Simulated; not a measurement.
# V2O2I2, a composed functional: a self-consistent calculation at fixed positions

Program: an electronic-structure code (development build), plane waves with its own PAW datasets. The cell is a known structure type with other elements put in, then strained and with its atoms displaced. It was generated, and needn't be a real material.

## Input

Lengths are in Å, energies in eV and positions fractional. Keys for the starting density, mixing and convergence are left out.

```yaml
crystal:
  lattice:
    - [3.88132, -0.084027, -0.032562]
    - [-0.084027, 3.900768, -0.020483]
    - [-0.073014, -0.045928, 8.769417]
  atoms:
    - { symbol: V, position: [0.987575, 0.512335, 0.156449] }
    - { symbol: V, position: [0.504885, 0.008456, 0.86043] }
    - { symbol: O, position: [0.976418, 0.984058, 0.972987] }
    - { symbol: O, position: [0.442464, 0.437492, 0.997926] }
    - { symbol: I, position: [0.944147, 0.486221, 0.679861] }
    - { symbol: I, position: [0.3995, 0.936345, 0.297684] }
kpoints:
  mp_grid: { grid: [5, 5, 2], shift: [0.5, 0.0, 0.0] }
magnetization:
  spin_polarized: false
scf:
  occupations: { method: fermi_dirac }
  lower_state_search: "off"
hamiltonian:
  pseudopotentials: { kind: paw }
  xc:
    exchange: { pbe: { weight: 1.0, kappa: 0.628, mu: 0.1852 } }
    correlation: lda
basis:
  ecutwfc: 420
```

## Result

- Free energy: -22067.3279 eV per cell, -3677.8880 eV per atom (its zero depends on the PAW datasets)
- Energy extrapolated to zero smearing: -22067.1184 eV per cell
- Valence electrons: 72
- k-points at the start of the run: 26
- Spin: not polarised

Electrons near each atom are the smooth valence density's integral over a sphere (radii in Å: V 1.40, O 0.95, I 1.40). The spheres may overlap, only waves up to 11 Å⁻¹ are summed, and the values aren't ionic charges.

| Atom | Electrons |
|---|---|
| V 1 | 11.67 |
| V 2 | 11.77 |
| O 3 | 5.52 |
| O 4 | 5.51 |
| I 5 | 15.10 |
| I 6 | 15.17 |

Long-wave Fourier components of the smooth valence density, as its integral over the cell times exp(-iG·r), in electrons:

| h k l | d, Å | Re | Im |
|---|---|---|---|
| 0 0 1 | 8.768 | 14.6 | -0.49 |
| 0 0 2 | 4.384 | -14.3 | -0.27 |
| 0 1 0 | 3.898 | -0.64 | 2.53 |
| 1 0 0 | 3.878 | 1.95 | -3.03 |
| 0 1 -1 | 3.576 | -3.39 | 3.00 |
| 1 0 -1 | 3.569 | 7.51 | -4.98 |
| 0 1 1 | 3.547 | 8.98 | -7.40 |
| 1 0 1 | 3.525 | -12.3 | 4.66 |
| 1 0 -2 | 2.930 | -7.09 | 27.3 |
| 0 1 -2 | 2.929 | 2.41 | -33.7 |
| 0 0 3 | 2.923 | 10.5 | 8.50 |
| 0 1 2 | 2.897 | -1.43 | 25.2 |
| 1 0 2 | 2.881 | 4.99 | -23.9 |
| 1 -1 0 | 2.811 | -25.7 | -6.01 |

This state isn't known to be the ground state.
